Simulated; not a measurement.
# Mn3O8V2, PBE +U: a self-consistent calculation at fixed positions

Program: an electronic-structure code (development build), plane waves with its own PAW datasets. The cell is a known structure type with other elements put in, at an estimated volume. It was generated, and needn't be a real material.

## Input

Lengths are in Å, energies in eV and positions fractional. Keys for the starting density, mixing and convergence are left out.

```yaml
crystal:
  lattice:
    - [0.0, 5.57029382, 0.0]
    - [5.18186924, -2.78514691, 0.0]
    - [1.57973624, 0.0, -4.45855551]
  atoms:
    - { symbol: Mn, position: [0.261, 0.0, 0.0], spin: -4.5 }
    - { symbol: Mn, position: [0.739, 0.0, 0.0], spin: 4.5 }
    - { symbol: O, position: [0.082, 0.164, 0.101] }
    - { symbol: O, position: [0.918, 0.836, 0.899] }
    - { symbol: Mn, position: [0.0, 0.0, 0.5], spin: 4.5 }
    - { symbol: O, position: [0.324, 0.182, 0.61] }
    - { symbol: O, position: [0.142, 0.818, 0.39] }
    - { symbol: O, position: [0.676, 0.818, 0.39] }
    - { symbol: O, position: [0.858, 0.182, 0.61] }
    - { symbol: V, position: [0.7202, 0.4404, 0.343], spin: 2.0 }
    - { symbol: V, position: [0.2798, 0.5596, 0.657], spin: -2.0 }
    - { symbol: O, position: [0.601, 0.202, 0.066] }
    - { symbol: O, position: [0.399, 0.798, 0.934] }
kpoints:
  mp_grid: { grid: [4, 4, 4], shift: [0.0, 0.5, 0.5] }
magnetization:
  spin_polarized: true
scf:
  occupations: { method: fermi_dirac }
hamiltonian:
  pseudopotentials: { kind: paw }
  xc: pbe
  hubbard:
    projectors: all-electron-ortho-atomic
    sites:
      - { species: Mn, l: d, u_eff: 1.17 }
      - { species: V, l: d, u_eff: 3.64 }
basis:
  ecutwfc: 420
```

## Result

- Free energy: -22053.9108 eV per cell, -1696.4547 eV per atom (its zero depends on the PAW datasets)
- Energy extrapolated to zero smearing: -22053.9089 eV per cell
- Valence electrons: 119
- k-points at the start of the run: 32
- Spin: collinear
- Total spin moment of the cell: about 3.0 μB

Electrons near each atom are the smooth valence density's integral over a sphere (radii in Å: Mn 1.40, O 0.95, V 1.40). The spheres may overlap, only waves up to 11 Å⁻¹ are summed, and the values aren't ionic charges. The spin moments are the program's own, from other spheres that don't overlap.

| Atom | Electrons | Spin moment, μB |
|---|---|---|
| Mn 1 | 17.36 | -2.15 |
| Mn 2 | 17.35 | 2.21 |
| O 3 | 5.91 | 0.03 |
| O 4 | 5.92 | 0.02 |
| Mn 5 | 17.49 | 2.25 |
| O 6 | 5.87 | -0.01 |
| O 7 | 5.87 | 0.01 |
| O 8 | 5.87 | 0.06 |
| O 9 | 5.87 | 0.05 |
| V 10 | 11.97 | 2.20 |
| V 11 | 11.97 | -2.18 |
| O 12 | 5.83 | -0.01 |
| O 13 | 5.83 | 0.02 |

Long-wave Fourier components of the smooth valence density, as its integral over the cell times exp(-iG·r), in electrons:

| h k l | d, Å | Re | Im |
|---|---|---|---|
| 0 1 0 | 4.884 | 35.9 | 0.00 |
| 1 0 0 | 4.839 | 9.43 | 0.00 |
| 1 -1 0 | 4.839 | 9.43 | 0.00 |
| 0 0 1 | 4.459 | 2.75 | 0.00 |
| 0 1 1 | 4.031 | 19.1 | 0.00 |
| 1 0 1 | 3.588 | 2.80 | -0.01 |
| 1 -1 -1 | 3.588 | 2.80 | 0.00 |
| 1 0 -1 | 3.038 | -25.5 | -0.01 |
| 1 -1 1 | 3.038 | -25.5 | -0.01 |
| 0 1 -1 | 2.853 | 21.1 | 0.00 |
| 1 1 0 | 2.811 | 19.8 | -0.01 |
| 1 -2 0 | 2.811 | 19.8 | 0.00 |
| 2 -1 0 | 2.785 | 6.69 | 0.00 |
| 1 1 1 | 2.765 | -24.5 | 0.00 |

This state isn't known to be the ground state.
